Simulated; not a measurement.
# La3In, a composed functional +U: a self-consistent calculation at fixed positions

Program: an electronic-structure code (development build), plane waves with its own PAW datasets. The cell is a crystal's, with a point defect. It was generated, and needn't be a real material.

## Input

Lengths are in Å, energies in eV and positions fractional. Keys for the starting density, mixing and convergence are left out.

```yaml
crystal:
  lattice:
    - [5.082825, -0.020428, 0.009094]
    - [-0.020428, 5.03488, 0.019457]
    - [0.009094, 0.019457, 5.053433]
  atoms:
    - { symbol: La, position: [0.532119, 0.492859, 0.036568] }
    - { symbol: La, position: [0.02699, 0.510549, 0.475589] }
    - { symbol: La, position: [0.516271, 0.974453, 0.446155] }
    - { symbol: In, position: [0.995903, 0.000451, 0.00671] }
kpoints:
  mp_grid: { grid: [4, 4, 4], shift: [0.0, 0.5, 0.0] }
magnetization:
  spin_polarized: false
scf:
  occupations: { method: fermi_dirac }
  lower_state_search: "off"
hamiltonian:
  pseudopotentials: { kind: paw }
  xc: { exchange: r2scan, correlation: pbe }
  hubbard:
    projectors: all-electron-ortho-atomic
    sites: [{ species: La, l: f, u_eff: 1.19 }]
basis:
  ecutwfc: 500
```

## Result

- Free energy: -24404.3658 eV per cell, -6101.0915 eV per atom (its zero depends on the PAW datasets)
- Energy extrapolated to zero smearing: -24404.2881 eV per cell
- Valence electrons: 46
- k-points at the start of the run: 32
- Spin: not polarised

Electrons near each atom are the smooth valence density's integral over a sphere (radii in Å: La 1.40, In 1.40). The spheres may overlap, only waves up to 11 Å⁻¹ are summed, and the values aren't ionic charges.

| Atom | Electrons |
|---|---|
| La 1 | 8.31 |
| La 2 | 8.28 |
| La 3 | 8.32 |
| In 4 | 11.50 |

Eigenvalues of the Hubbard occupation matrices (for one spin):

- La 1 4f: 0.00 0.01 0.01 0.01 0.01 0.01 0.01
- La 2 4f: 0.00 0.01 0.01 0.01 0.01 0.01 0.01
- La 3 4f: 0.00 0.01 0.01 0.01 0.01 0.01 0.01

Long-wave Fourier components of the smooth valence density, as its integral over the cell times exp(-iG·r), in electrons:

| h k l | d, Å | Re | Im |
|---|---|---|---|
| 1 0 0 | 5.083 | 3.28 | 1.28 |
| 0 0 1 | 5.053 | 3.51 | -5.75 |
| 0 1 0 | 5.035 | 3.12 | 1.31 |
| 1 -1 0 | 3.591 | 3.69 | 0.88 |
| 1 0 1 | 3.590 | 4.01 | 3.30 |
| 0 1 1 | 3.580 | 4.34 | -1.44 |
| 1 0 -1 | 3.577 | 3.41 | -0.13 |
| 1 1 0 | 3.562 | 3.73 | 0.29 |
| 0 1 -1 | 3.553 | 3.77 | -1.24 |
| 1 -1 -1 | 2.932 | 17.8 | -2.59 |
| 1 -1 1 | 2.923 | 18.1 | -1.37 |
| 1 1 1 | 2.923 | 17.9 | -0.43 |
| 1 1 -1 | 2.901 | 17.9 | -1.64 |
| 2 0 0 | 2.541 | 14.4 | -2.29 |

This state isn't known to be the ground state.
